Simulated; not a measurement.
# CrO3Bi, PBE +U: a self-consistent calculation at fixed positions

Program: an electronic-structure code (development build), plane waves with its own PAW datasets. The cell is a known structure type with other elements put in, at an estimated volume. It was generated, and needn't be a real material.

## Input

Lengths are in Å, energies in eV and positions fractional. Keys for the starting density, mixing and convergence are left out.

```yaml
crystal:
  lattice:
    - [4.08398577, 0.0, 0.0]
    - [0.0, 4.08398577, 0.0]
    - [0.0, 0.0, 4.08398577]
  atoms:
    - { symbol: Cr, position: [0.0, 0.0, 0.0], spin: 3.0 }
    - { symbol: O, position: [0.5, 0.0, 0.0] }
    - { symbol: O, position: [0.0, 0.5, 0.0] }
    - { symbol: O, position: [0.0, 0.0, 0.5] }
    - { symbol: Bi, position: [0.5, 0.5, 0.5] }
kpoints:
  mp_grid: { grid: [5, 5, 5], shift: [0.5, 0.5, 0.5] }
magnetization:
  spin_polarized: true
scf:
  occupations: { method: fermi_dirac, width: 0.0761 }
hamiltonian:
  pseudopotentials: { kind: paw }
  xc: pbe
  hubbard:
    sites: [{ species: Cr, l: d, u_eff: 1.4 }]
    projectors: all-electron-ortho-atomic
basis:
  ecutwfc: 420
```

## Result

- Free energy: -17474.7276 eV per cell, -3494.9455 eV per atom (its zero depends on the PAW datasets)
- Energy extrapolated to zero smearing: -17474.7250 eV per cell
- Valence electrons: 47
- k-points at the start of the run: 10
- Spin: collinear
- Total spin moment of the cell: about 3.0 μB

Electrons near each atom are the smooth valence density's integral over a sphere (radii in Å: Cr 1.40, O 0.95, Bi 1.40). The spheres may overlap, only waves up to 11 Å⁻¹ are summed, and the values aren't ionic charges. The spin moments are the program's own, from other spheres that don't overlap.

| Atom | Electrons | Spin moment, μB |
|---|---|---|
| Cr 1 | 13.65 | 2.43 |
| O 2 | 5.58 | -0.01 |
| O 3 | 5.58 | -0.01 |
| O 4 | 5.58 | -0.01 |
| Bi 5 | 12.29 | 0.05 |

Eigenvalues of the Hubbard occupation matrices (spin up; spin down):

- Cr 1 3d: 0.31 0.31 0.98 0.98 0.98; 0.10 0.10 0.10 0.23 0.23

Long-wave Fourier components of the smooth valence density, as the integral over the cell of the density times exp(-iG·r), in electrons:

| h k l | d, Å | Re | Im |
|---|---|---|---|
| 0 0 1 | 4.084 | 6.03 | 0.00 |
| 0 1 0 | 4.084 | 6.03 | 0.00 |
| 1 0 0 | 4.084 | 6.03 | 0.00 |
| 0 1 1 | 2.888 | 12.1 | 0.00 |
| 0 1 -1 | 2.888 | 12.1 | 0.00 |
| 1 0 1 | 2.888 | 12.1 | 0.00 |
| 1 0 -1 | 2.888 | 12.1 | 0.00 |
| 1 1 0 | 2.888 | 12.1 | 0.00 |
| 1 -1 0 | 2.888 | 12.1 | 0.00 |
| 1 1 1 | 2.358 | -9.04 | 0.00 |
| 1 1 -1 | 2.358 | -9.04 | 0.00 |
| 1 -1 1 | 2.358 | -9.04 | 0.00 |
| 1 -1 -1 | 2.358 | -9.04 | 0.00 |
| 0 0 2 | 2.042 | 20.6 | 0.00 |

This state isn't known to be the ground state.
